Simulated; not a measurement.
# Li2Nb2H4O4, r2SCAN: a self-consistent calculation at fixed positions

Program: an electronic-structure code (development build), plane waves with its own PAW datasets. The cell is a known structure type with other elements put in, at an estimated volume. It was generated, and needn't be a real material.

## Input

Lengths are in Å, energies in eV and positions fractional. Keys for the starting density, mixing and convergence are left out.

```yaml
crystal:
  lattice:
    - [0.0, 5.3091133, 0.0]
    - [4.67645237, -2.65455615, 0.0]
    - [2.04945761, 0.0, -6.21189375]
  atoms:
    - { symbol: Li, position: [0.2503, 0.0, 0.0] }
    - { symbol: Li, position: [0.7497, 0.0, 0.0] }
    - { symbol: Nb, position: [0.80832, 0.61664, 0.73192] }
    - { symbol: Nb, position: [0.19168, 0.38336, 0.26808] }
    - { symbol: H, position: [0.663, 0.692, 0.581] }
    - { symbol: H, position: [0.971, 0.308, 0.419] }
    - { symbol: H, position: [0.337, 0.308, 0.419] }
    - { symbol: H, position: [0.029, 0.692, 0.581] }
    - { symbol: O, position: [0.9156, 0.8312, 0.8565] }
    - { symbol: O, position: [0.0844, 0.1688, 0.1435] }
    - { symbol: O, position: [0.6438, 0.2876, 0.8444] }
    - { symbol: O, position: [0.3562, 0.7124, 0.1556] }
kpoints:
  mp_grid: { grid: [4, 4, 3], shift: [0.0, 0.0, 0.0] }
magnetization:
  spin_polarized: false
scf:
  occupations: { method: fermi_dirac, width: 0.0406 }
  lower_state_search: "off"
hamiltonian:
  pseudopotentials: { kind: paw }
  xc: r2scan
basis:
  ecutwfc: 500
```

## Result

- Free energy: -11858.2745 eV per cell, -988.1895 eV per atom (its zero depends on the PAW datasets)
- Energy extrapolated to zero smearing: -11858.2745 eV per cell
- Valence electrons: 60
- k-points at the start of the run: 17
- Spin: not polarised

Electrons near each atom are the smooth valence density's integral over a sphere (radii in Å: Li 1.40, Nb 1.40, H 0.66, O 0.95). The spheres may overlap, only waves up to 11 Å⁻¹ are summed, and the values aren't ionic charges.

| Atom | Electrons |
|---|---|
| Li 1 | 3.72 |
| Li 2 | 3.72 |
| Nb 3 | 15.78 |
| Nb 4 | 15.78 |
| H 5 | 0.99 |
| H 6 | 0.99 |
| H 7 | 0.99 |
| H 8 | 0.99 |
| O 9 | 6.33 |
| O 10 | 6.33 |
| O 11 | 6.31 |
| O 12 | 6.31 |

Long-wave Fourier components of the smooth valence density, as its integral over the cell times exp(-iG·r), in electrons:

| h k l | d, Å | Re | Im |
|---|---|---|---|
| 0 0 1 | 6.212 | 12.4 | 0.00 |
| 1 0 0 | 4.557 | 10.2 | 0.00 |
| 1 -1 0 | 4.557 | 10.2 | 0.00 |
| 0 1 0 | 4.441 | -7.77 | 0.00 |
| 0 1 1 | 4.307 | -3.47 | 0.00 |
| 1 0 1 | 3.993 | -27.0 | 0.00 |
| 1 -1 -1 | 3.993 | -27.0 | 0.00 |
| 1 0 -1 | 3.421 | 25.8 | 0.00 |
| 1 -1 1 | 3.421 | 25.8 | 0.00 |
| 0 1 -1 | 3.173 | 17.8 | 0.00 |
| 0 0 2 | 3.106 | -13.8 | 0.00 |
| 0 1 2 | 3.030 | 18.2 | 0.00 |
| 1 0 2 | 2.783 | -11.0 | 0.00 |
| 1 -1 -2 | 2.783 | -11.0 | 0.00 |

This state isn't known to be the ground state.
